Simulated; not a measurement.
# Mn4Pr4Cd2, PBE +U: a self-consistent calculation at fixed positions

Program: an electronic-structure code (development build), plane waves with its own PAW datasets. The cell is a known structure type with other elements put in, at an estimated volume. It was generated, and needn't be a real material.

## Input

Lengths are in Å, energies in eV and positions fractional. Keys for the starting density, mixing and convergence are left out.

```yaml
crystal:
  lattice:
    - [4.55319431, 0.0, 0.0]
    - [-4.55319431, 7.88636913, 0.0]
    - [0.0, 0.0, 7.30021912]
  atoms:
    - { symbol: Mn, position: [0.3333, 0.33335, 0.36944] }
    - { symbol: Mn, position: [0.3333, 0.83335, 0.36944] }
    - { symbol: Mn, position: [0.6667, 0.16665, 0.63056] }
    - { symbol: Mn, position: [0.6667, 0.66665, 0.63056] }
    - { symbol: Pr, position: [0.3333, 0.33335, 0.76793] }
    - { symbol: Pr, position: [0.3333, 0.83335, 0.76793] }
    - { symbol: Pr, position: [0.6667, 0.16665, 0.23207] }
    - { symbol: Pr, position: [0.6667, 0.66665, 0.23207] }
    - { symbol: Cd, position: [0.0, 0.0, 0.0] }
    - { symbol: Cd, position: [0.0, 0.5, 0.0] }
kpoints:
  mp_grid: { grid: [5, 3, 3], shift: [0.5, 0.0, 0.0] }
magnetization:
  spin_polarized: true
scf:
  occupations: { method: fermi_dirac }
hamiltonian:
  pseudopotentials: { kind: paw }
  xc: pbe
  hubbard:
    projectors: all-electron-ortho-atomic
    sites: [{ species: Mn, l: d, u: 3.69, j: 0.92 }]
basis:
  ecutwfc: 420
```

## Result

- Free energy: -59831.1083 eV per cell, -5983.1108 eV per atom (its zero depends on the PAW datasets)
- Energy extrapolated to zero smearing: -59830.7174 eV per cell
- Valence electrons: 152
- k-points at the start of the run: 23 (the crystal's symmetry wasn't imposed)
- Spin: collinear
- Total spin moment of the cell: about 5.0 μB

Electrons near each atom are the smooth valence density's integral over a sphere (radii in Å: Mn 1.40, Pr 1.40, Cd 1.40). The spheres may overlap, only waves up to 11 Å⁻¹ are summed, and the values aren't ionic charges. The spin moments are the program's own, from other spheres that don't overlap.

| Atom | Electrons | Spin moment, μB |
|---|---|---|
| Mn 1 | 14.11 | 4.00 |
| Mn 2 | 14.11 | 4.00 |
| Mn 3 | 14.11 | 4.00 |
| Mn 4 | 14.11 | 4.00 |
| Pr 5 | 10.58 | -2.25 |
| Pr 6 | 10.58 | -2.25 |
| Pr 7 | 10.58 | -2.25 |
| Pr 8 | 10.58 | -2.25 |
| Cd 9 | 18.85 | -0.14 |
| Cd 10 | 18.85 | -0.14 |

Long-wave Fourier components of the smooth valence density, as its integral over the cell times exp(-iG·r), in electrons:

| h k l | d, Å | Re | Im |
|---|---|---|---|
| 0 0 1 | 7.300 | 3.90 | 0.00 |
| 0 2 0 | 3.943 | -7.72 | 0.00 |
| 1 0 0 | 3.943 | -7.73 | 0.00 |
| 1 -2 0 | 3.943 | -7.77 | 0.00 |
| 0 0 2 | 3.650 | -0.70 | 0.00 |
| 0 2 1 | 3.469 | 48.2 | 0.00 |
| 0 2 -1 | 3.469 | 37.8 | 0.00 |
| 1 0 1 | 3.469 | 37.8 | 0.00 |
| 1 0 -1 | 3.469 | 48.2 | 0.00 |
| 1 -2 1 | 3.469 | 48.2 | 0.00 |
| 1 -2 -1 | 3.469 | 37.8 | 0.00 |
| 0 2 2 | 2.679 | -1.28 | 0.00 |
| 0 2 -2 | 2.679 | 71.9 | 0.00 |
| 1 0 2 | 2.679 | 71.9 | 0.00 |

This state isn't known to be the ground state. An open f shell has many self-consistent states, and a run often ends in a higher one.
